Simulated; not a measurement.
# Sb2Na2Ti2O, PBE +U: a self-consistent calculation at fixed positions

Program: an electronic-structure code (development build), plane waves with its own PAW datasets. The cell is a slab in vacuum. It was generated, and needn't be a real material.

## Input

Lengths are in Å, energies in eV and positions fractional. Keys for the starting density, mixing and convergence are left out.

```yaml
crystal:
  lattice:
    - [4.277156, 0.0, 0.0]
    - [-0.175309, 4.248377, 0.0]
    - [0.0, 0.0, 18.466953]
  atoms:
    - { symbol: Sb, position: [0.227657, 0.25101, 0.113751] }
    - { symbol: Sb, position: [0.193925, 0.273844, 0.327261] }
    - { symbol: Na, position: [0.674105, 0.796503, 0.377706] }
    - { symbol: Na, position: [0.713197, 0.752593, 0.059635] }
    - { symbol: Ti, position: [0.686518, 0.295162, 0.227816] }
    - { symbol: Ti, position: [0.22733, 0.808976, 0.217683] }
    - { symbol: O, position: [0.684189, 0.770505, 0.227474] }
kpoints:
  mp_grid: { grid: [4, 4, 1], shift: [0.0, 0.5, 0.0] }
magnetization:
  spin_polarized: true
scf:
  occupations: { method: gaussian, width: 0.2189 }
hamiltonian:
  pseudopotentials: { kind: paw }
  xc: pbe
  hubbard:
    projectors: all-electron-ortho-atomic
    sites: [{ species: Ti, l: d, u_eff: 3.07 }]
basis:
  ecutwfc: 420
```

## Result

- Free energy: -21507.7893 eV per cell, -3072.5413 eV per atom (its zero depends on the PAW datasets)
- Energy extrapolated to zero smearing: -21507.7787 eV per cell
- Valence electrons: 78
- k-points at the start of the run: 8
- Spin: collinear
- Total spin moment of the cell: about 2.0 μB

Electrons near each atom are the smooth valence density's integral over a sphere (radii in Å: Sb 1.40, Na 1.40, Ti 1.40, O 0.95). The spheres may overlap, only waves up to 11 Å⁻¹ are summed, and the values aren't ionic charges. The spin moments are the program's own, from other spheres that don't overlap.

| Atom | Electrons | Spin moment, μB |
|---|---|---|
| Sb 1 | 13.28 | -0.08 |
| Sb 2 | 13.31 | -0.09 |
| Na 3 | 8.25 | -0.01 |
| Na 4 | 8.23 | -0.01 |
| Ti 5 | 10.95 | 0.79 |
| Ti 6 | 10.99 | 0.70 |
| O 7 | 5.72 | -0.06 |

Long-wave Fourier components of the smooth valence density, as its integral over the cell times exp(-iG·r), in electrons:

| h k l | d, Å | Re | Im |
|---|---|---|---|
| 0 0 1 | 18.467 | 11.0 | -61.4 |
| 0 0 2 | 9.233 | -26.1 | -8.76 |
| 0 0 3 | 6.156 | 2.47 | 0.14 |
| 0 0 4 | 4.617 | -3.92 | -6.93 |
| 1 0 0 | 4.274 | -3.94 | -4.14 |
| 0 1 0 | 4.248 | 1.91 | -3.29 |
| 1 0 1 | 4.163 | -5.57 | 1.32 |
| 1 0 -1 | 4.163 | 4.97 | -4.32 |
| 0 1 1 | 4.140 | -5.10 | -1.65 |
| 0 1 -1 | 4.140 | 4.53 | 1.06 |
| 1 0 2 | 3.878 | -2.81 | 5.68 |
| 1 0 -2 | 3.878 | 4.61 | 4.85 |
| 0 1 2 | 3.860 | -1.66 | 5.71 |
| 0 1 -2 | 3.860 | 1.39 | 5.70 |

This state isn't known to be the ground state.
